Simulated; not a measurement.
# Sr4Mo2Mg2O12, PBE: a self-consistent calculation at fixed positions

Program: an electronic-structure code (development build), plane waves with its own PAW datasets. The cell is a slab in vacuum. It was generated, and needn't be a real material.

## Input

Lengths are in Å, energies in eV and positions fractional. Keys for the starting density, mixing and convergence are left out.

```yaml
crystal:
  lattice:
    - [5.424563, 0.0, 0.0]
    - [-2.657462, 4.98582, 0.0]
    - [0.0, 0.0, 22.307002]
  atoms:
    - { symbol: Sr, position: [0.38809, 0.626977, 0.071544] }
    - { symbol: Sr, position: [0.7499, 0.283812, 0.284626] }
    - { symbol: Sr, position: [0.069822, 0.957628, 0.175978] }
    - { symbol: Sr, position: [0.44956, 0.62059, 0.386299] }
    - { symbol: Mo, position: [0.036667, 0.965731, 0.02462] }
    - { symbol: Mo, position: [0.409184, 0.623827, 0.233275] }
    - { symbol: Mg, position: [0.746601, 0.287838, 0.125696] }
    - { symbol: Mg, position: [0.10788, 0.944087, 0.342703] }
    - { symbol: O, position: [0.553787, 0.961635, 0.180006] }
    - { symbol: O, position: [0.935705, 0.613971, 0.386835] }
    - { symbol: O, position: [0.905735, 0.634232, 0.075707] }
    - { symbol: O, position: [0.282869, 0.302734, 0.28303] }
    - { symbol: O, position: [0.366453, 0.123422, 0.07875] }
    - { symbol: O, position: [0.745679, 0.786418, 0.288881] }
    - { symbol: O, position: [0.100747, 0.463082, 0.176318] }
    - { symbol: O, position: [0.478478, 0.115702, 0.382423] }
    - { symbol: O, position: [0.599237, 0.464919, 0.189311] }
    - { symbol: O, position: [0.992984, 0.128503, 0.395182] }
    - { symbol: O, position: [0.836271, 0.115192, 0.06862] }
    - { symbol: O, position: [0.224231, 0.770285, 0.274952] }
kpoints:
  mp_grid: { grid: [4, 4, 1], shift: [0.5, 0.5, 0.0] }
magnetization:
  spin_polarized: false
scf:
  occupations: { method: fermi_dirac }
  lower_state_search: "off"
hamiltonian:
  pseudopotentials: { kind: paw }
  xc: pbe
basis:
  ecutwfc: 420
```

## Result

- Free energy: -34752.7622 eV per cell, -1737.6381 eV per atom (its zero depends on the PAW datasets)
- Energy extrapolated to zero smearing: -34752.4836 eV per cell
- Valence electrons: 160
- k-points at the start of the run: 8
- Spin: not polarised

Electrons near each atom are the smooth valence density's integral over a sphere (radii in Å: Sr 1.40, Mo 1.40, Mg 1.40, O 0.95). The spheres may overlap, only waves up to 11 Å⁻¹ are summed, and the values aren't ionic charges.

| Atom | Electrons |
|---|---|
| Sr 1 | 8.00 |
| Sr 2 | 8.04 |
| Sr 3 | 8.03 |
| Sr 4 | 7.98 |
| Mo 5 | 12.80 |
| Mo 6 | 13.56 |
| Mg 7 | 10.17 |
| Mg 8 | 10.23 |
| O 9 | 5.68 |
| O 10 | 5.44 |
| O 11 | 5.62 |
| O 12 | 5.67 |
| O 13 | 5.62 |
| O 14 | 5.65 |
| O 15 | 5.72 |
| O 16 | 5.42 |
| O 17 | 5.71 |
| O 18 | 5.39 |
| O 19 | 5.69 |
| O 20 | 5.75 |

Long-wave Fourier components of the smooth valence density, as the integral over the cell of the density times exp(-iG·r), in electrons:

| h k l | d, Å | Re | Im |
|---|---|---|---|
| 0 0 1 | 22.307 | 26.3 | -114 |
| 0 0 2 | 11.153 | -25.6 | -12.3 |
| 0 0 3 | 7.436 | 17.8 | -22.0 |
| 0 0 4 | 5.577 | -13.2 | -18.0 |
| 0 1 0 | 4.986 | 7.24 | 6.20 |
| 0 1 1 | 4.866 | 10.5 | -0.54 |
| 0 1 -1 | 4.866 | 0.43 | -4.61 |
| 1 0 0 | 4.787 | 5.64 | -5.55 |
| 1 -1 0 | 4.743 | 7.42 | -3.88 |
| 1 0 1 | 4.681 | 1.36 | 7.42 |
| 1 0 -1 | 4.681 | 10.5 | 0.35 |
| 1 -1 1 | 4.639 | 0.04 | -1.92 |
| 1 -1 -1 | 4.639 | -0.29 | 0.03 |
| 0 1 2 | 4.552 | 7.86 | -0.05 |

This state isn't known to be the ground state.
